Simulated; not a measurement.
# Cr2Fe2O6, r2SCAN +U: a self-consistent calculation at fixed positions

Program: an electronic-structure code (development build), plane waves with its own PAW datasets. The cell is a slab in vacuum. It was generated, and needn't be a real material.

## Input

Lengths are in Å, energies in eV and positions fractional. Keys for the starting density, mixing and convergence are left out.

```yaml
crystal:
  lattice:
    - [5.448163, 0.0, 0.0]
    - [-0.007865, 5.045809, 0.0]
    - [0.0, 0.0, 13.703691]
  atoms:
    - { symbol: Cr, position: [0.300391, 0.295415, 0.187688], spin: 3.0 }
    - { symbol: Cr, position: [0.995831, 0.308642, 0.029975], spin: 3.0 }
    - { symbol: Fe, position: [0.45254, 0.745742, 0.030757], spin: 4.0 }
    - { symbol: Fe, position: [0.875299, 0.819282, 0.196123], spin: 4.0 }
    - { symbol: O, position: [0.972002, 0.425954, 0.148117], spin: 0.0 }
    - { symbol: O, position: [0.834393, 0.988047, 0.062026], spin: 0.0 }
    - { symbol: O, position: [0.131243, 0.001805, 0.246524], spin: 0.0 }
    - { symbol: O, position: [0.315596, 0.127395, 0.060767], spin: 0.0 }
    - { symbol: O, position: [0.499088, 0.64186, 0.168911], spin: 0.0 }
    - { symbol: O, position: [0.625767, 0.080945, 0.245515], spin: 0.0 }
kpoints:
  mp_grid: { grid: [4, 4, 1], shift: [0.0, 0.0, 0.0] }
magnetization:
  spin_polarized: true
scf:
  occupations: { method: fermi_dirac }
  lower_state_search: full
hamiltonian:
  pseudopotentials: { kind: paw }
  xc: r2scan
  hubbard:
    projectors: all-electron-ortho-atomic
    sites:
      - { species: Cr, l: d, u: 2.24, j: 0.94 }
      - { species: Fe, l: d, u: 5.03, j: 0.81 }
basis:
  ecutwfc: 500
```

## Result

- Free energy: -19137.5983 eV per cell, -1913.7598 eV per atom (its zero depends on the PAW datasets)
- Energy extrapolated to zero smearing: -19137.5671 eV per cell
- Valence electrons: 96
- k-points at the start of the run: 10
- Spin: collinear
- Total spin moment of the cell: about 4.0 μB

Electrons near each atom are the smooth valence density's integral over a sphere (radii in Å: Cr 1.40, Fe 1.40, O 0.95). The spheres may overlap, only waves up to 11 Å⁻¹ are summed, and the values aren't ionic charges. The spin moments are the program's own, from other spheres that don't overlap.

| Atom | Electrons | Spin moment, μB |
|---|---|---|
| Cr 1 | 13.56 | 2.26 |
| Cr 2 | 13.91 | 2.08 |
| Fe 3 | 14.94 | 3.33 |
| Fe 4 | 15.51 | -3.71 |
| O 5 | 5.77 | -0.01 |
| O 6 | 5.63 | -0.11 |
| O 7 | 5.67 | -0.35 |
| O 8 | 5.65 | 0.00 |
| O 9 | 5.60 | -0.09 |
| O 10 | 5.39 | -0.91 |

Long-wave Fourier components of the smooth valence density, as its integral over the cell times exp(-iG·r), in electrons:

| h k l | d, Å | Re | Im |
|---|---|---|---|
| 0 0 1 | 13.704 | 56.7 | -59.4 |
| 0 0 2 | 6.852 | -2.88 | -47.4 |
| 1 0 0 | 5.448 | 5.00 | -4.81 |
| 1 0 1 | 5.063 | 0.06 | -9.41 |
| 1 0 -1 | 5.063 | 2.86 | 0.66 |
| 0 1 0 | 5.046 | 9.53 | -0.51 |
| 0 1 1 | 4.735 | 0.18 | -8.60 |
| 0 1 -1 | 4.735 | 0.88 | 8.33 |
| 0 0 3 | 4.568 | -7.88 | -3.24 |
| 1 0 2 | 4.264 | -6.53 | -6.84 |
| 1 0 -2 | 4.264 | -2.05 | 0.21 |
| 0 1 2 | 4.063 | -6.47 | 0.55 |
| 0 1 -2 | 4.063 | -6.15 | -1.57 |
| 1 -1 0 | 3.705 | 16.4 | 19.5 |

This state isn't known to be the ground state.
